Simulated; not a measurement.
# AuNiAs2, PBE: a self-consistent calculation at fixed positions

Program: an electronic-structure code (development build), plane waves with its own PAW datasets. The cell is a known structure type with other elements put in, at an estimated volume. It was generated, and needn't be a real material.

## Input

Lengths are in Å, energies in eV and positions fractional. Keys for the starting density, mixing and convergence are left out.

```yaml
crystal:
  lattice:
    - [3.930358, 0.0, 0.0]
    - [-1.965179, 3.403791, 0.0]
    - [0.0, 0.0, 4.98518]
  atoms:
    - { symbol: Au, position: [0.0, 0.0, 0.0] }
    - { symbol: Ni, position: [0.0, 0.0, 0.5] }
    - { symbol: As, position: [0.33333, 0.66667, 0.2703] }
    - { symbol: As, position: [0.66667, 0.33333, 0.7297] }
kpoints:
  mp_grid: { grid: [5, 5, 4], shift: [0.0, 0.0, 0.5] }
magnetization:
  spin_polarized: false
scf:
  occupations: { method: fermi_dirac }
  lower_state_search: "off"
hamiltonian:
  pseudopotentials: { kind: paw }
  xc: pbe
basis:
  ecutwfc: 420
```

## Result

- Free energy: -28701.3019 eV per cell, -7175.3255 eV per atom (its zero depends on the PAW datasets)
- Energy extrapolated to zero smearing: -28701.2675 eV per cell
- Valence electrons: 67
- k-points at the start of the run: 14
- Spin: not polarised

Electrons near each atom are the smooth valence density's integral over a sphere (radii in Å: Au 1.40, Ni 1.38, As 1.40). The spheres may overlap, only waves up to 11 Å⁻¹ are summed, and the values aren't ionic charges.

| Atom | Electrons |
|---|---|
| Au 1 | 18.13 |
| Ni 2 | 17.89 |
| As 3 | 14.08 |
| As 4 | 14.08 |

Long-wave Fourier components of the smooth valence density, as its integral over the cell times exp(-iG·r), in electrons:

| h k l | d, Å | Re | Im |
|---|---|---|---|
| 0 0 1 | 4.985 | -3.63 | 0.00 |
| 0 1 0 | 3.404 | 16.5 | 0.00 |
| 1 0 0 | 3.404 | 16.5 | 0.00 |
| 1 -1 0 | 3.404 | 16.5 | 0.00 |
| 0 1 1 | 2.811 | 15.5 | 0.00 |
| 0 1 -1 | 2.811 | -17.4 | 0.00 |
| 1 0 1 | 2.811 | -17.4 | 0.00 |
| 1 0 -1 | 2.811 | 15.5 | 0.00 |
| 1 -1 1 | 2.811 | 15.5 | 0.00 |
| 1 -1 -1 | 2.811 | -17.4 | 0.00 |
| 0 0 2 | 2.493 | 5.07 | 0.00 |
| 0 1 2 | 2.011 | 21.4 | 0.00 |
| 0 1 -2 | 2.011 | 27.7 | 0.00 |
| 1 0 2 | 2.011 | 27.7 | 0.00 |

This state isn't known to be the ground state.
